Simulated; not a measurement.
# O3PbTi, a composed functional: a self-consistent calculation at fixed positions

Program: an electronic-structure code (development build), plane waves with its own PAW datasets. The cell is strained, with displaced atoms. It was generated, and needn't be a real material.

## Input

Lengths are in Å, energies in eV and positions fractional. Keys for the starting density, mixing and convergence are left out.

```yaml
crystal:
  lattice:
    - [3.86565193, 0.12512589, -0.05251334]
    - [0.12512589, 3.82825515, -0.02876671]
    - [-0.05561929, -0.03046815, 4.04099109]
  atoms:
    - { symbol: O, position: [0.49554382, 0.99660993, 0.64116946] }
    - { symbol: O, position: [0.99394026, 0.51093061, 0.60347402] }
    - { symbol: O, position: [0.516349, 0.49363333, 0.13915398] }
    - { symbol: Pb, position: [0.00575159, 0.97947329, 0.02802739] }
    - { symbol: Ti, position: [0.49462573, 0.51286388, 0.54396899] }
kpoints:
  mp_grid: { grid: [3, 3, 3], shift: [0, 0, 0] }
magnetization:
  spin_polarized: false
scf:
  occupations: { method: fermi_dirac }
hamiltonian:
  pseudopotentials: { kind: paw }
  xc: { exchange: pbe, correlation: pbe, exx: { coeff: 0.315 } }
basis:
  ecutwfc: 420
```

## Result

The hybrid ran on the mesh above. Its free energy and density were then corrected to a 5×5×5 mesh, by adding the change that a PBE run showed between the two meshes.

- Free energy: -16111.9939 eV per cell, -3222.3988 eV per atom (its zero depends on the PAW datasets)
- Valence electrons: 44
- k-points at the start of the run: 14
- Spin: not polarised

Electrons near each atom are the smooth valence density's integral over a sphere (radii in Å: O 0.95, Pb 1.40, Ti 1.40). The spheres may overlap, only waves up to 11 Å⁻¹ are summed, and the values aren't ionic charges.

| Atom | Electrons |
|---|---|
| O 1 | 5.80 |
| O 2 | 5.80 |
| O 3 | 5.87 |
| Pb 4 | 11.83 |
| Ti 5 | 12.64 |

Long-wave Fourier components of the smooth valence density, as the integral over the cell of the density times exp(-iG·r), in electrons:

| h k l | d, Å | Re | Im |
|---|---|---|---|
| 0 0 1 | 4.040 | -3.12 | 3.84 |
| 1 0 0 | 3.858 | -4.28 | -0.05 |
| 0 1 0 | 3.822 | -4.33 | 2.11 |
| 1 0 -1 | 2.828 | 9.57 | 0.70 |
| 1 1 0 | 2.808 | 9.28 | -0.05 |
| 0 1 -1 | 2.796 | 11.6 | -1.09 |
| 0 1 1 | 2.757 | 10.6 | 0.94 |
| 1 0 1 | 2.754 | 10.0 | -0.29 |
| 1 -1 0 | 2.632 | 8.57 | -1.37 |
| 1 1 -1 | 2.338 | 7.56 | 8.10 |
| 1 1 1 | 2.274 | 7.39 | -6.60 |
| 1 -1 -1 | 2.214 | 7.44 | 5.52 |
| 1 -1 1 | 2.196 | 6.43 | -8.29 |
| 0 0 2 | 2.020 | 7.76 | -13.2 |

This state isn't known to be the ground state.
